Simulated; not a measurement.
# NbF6Li2, a composed functional: a self-consistent calculation at fixed positions

Program: an electronic-structure code (development build), plane waves with its own PAW datasets. The cell is strained, with displaced atoms. It was generated, and needn't be a real material.

## Input

Lengths are in Å, energies in eV and positions fractional. Keys for the starting density, mixing and convergence are left out.

```yaml
crystal:
  lattice:
    - [2.498441, 4.311632, 0.074106]
    - [-2.515891, 4.321707, -0.01231]
    - [0.080389, 0.033189, 4.676822]
  atoms:
    - { symbol: Nb, position: [0.040434, 0.966319, 0.953729] }
    - { symbol: F, position: [0.344972, 0.628262, 0.329239] }
    - { symbol: F, position: [0.998276, 0.356049, 0.233185] }
    - { symbol: F, position: [0.700014, 0.039989, 0.263737] }
    - { symbol: F, position: [0.976455, 0.70144, 0.718809] }
    - { symbol: F, position: [0.696947, 0.320967, 0.76189] }
    - { symbol: F, position: [0.34256, 0.965386, 0.682549] }
    - { symbol: Li, position: [0.252407, 0.397563, 0.450358] }
    - { symbol: Li, position: [0.674063, 0.679106, 0.438233] }
kpoints:
  mp_grid: { grid: [4, 4, 4], shift: [0.0, 0.5, 0.0] }
magnetization:
  spin_polarized: false
scf:
  occupations: { method: fermi_dirac }
  lower_state_search: "off"
hamiltonian:
  pseudopotentials: { kind: paw }
  xc: { exchange: r2scan, correlation: pbesol }
basis:
  ecutwfc: 500
```

## Result

- Free energy: -9859.0275 eV per cell, -1095.4475 eV per atom (its zero depends on the PAW datasets)
- Energy extrapolated to zero smearing: -9858.9398 eV per cell
- Valence electrons: 61
- k-points at the start of the run: 32
- Spin: not polarised

Electrons near each atom are the smooth valence density's integral over a sphere (radii in Å: Nb 1.40, F 0.96, Li 1.40). The spheres may overlap, only waves up to 11 Å⁻¹ are summed, and the values aren't ionic charges.

| Atom | Electrons |
|---|---|
| Nb 1 | 11.44 |
| F 2 | 6.81 |
| F 3 | 6.78 |
| F 4 | 6.75 |
| F 5 | 6.83 |
| F 6 | 6.74 |
| F 7 | 6.79 |
| Li 8 | 5.45 |
| Li 9 | 3.87 |

Long-wave Fourier components of the smooth valence density, as its integral over the cell times exp(-iG·r), in electrons:

| h k l | d, Å | Re | Im |
|---|---|---|---|
| 0 0 1 | 4.674 | -1.76 | 1.02 |
| 0 1 0 | 4.343 | 5.22 | 2.13 |
| 1 0 0 | 4.326 | 8.99 | 0.06 |
| 1 1 0 | 4.316 | 9.47 | 1.09 |
| 1 0 1 | 3.235 | 9.67 | 4.65 |
| 0 1 -1 | 3.218 | 11.4 | -8.70 |
| 1 1 1 | 3.194 | 9.94 | 2.39 |
| 1 1 -1 | 3.149 | 4.90 | -3.59 |
| 0 1 1 | 3.146 | 3.98 | 1.86 |
| 1 0 -1 | 3.118 | 9.55 | 0.62 |
| 1 -1 0 | 2.506 | -7.07 | 0.15 |
| 1 2 0 | 2.500 | -2.64 | 0.22 |
| 2 1 0 | 2.491 | -8.17 | 1.74 |
| 0 0 2 | 2.337 | -17.2 | 4.11 |

This state isn't known to be the ground state.
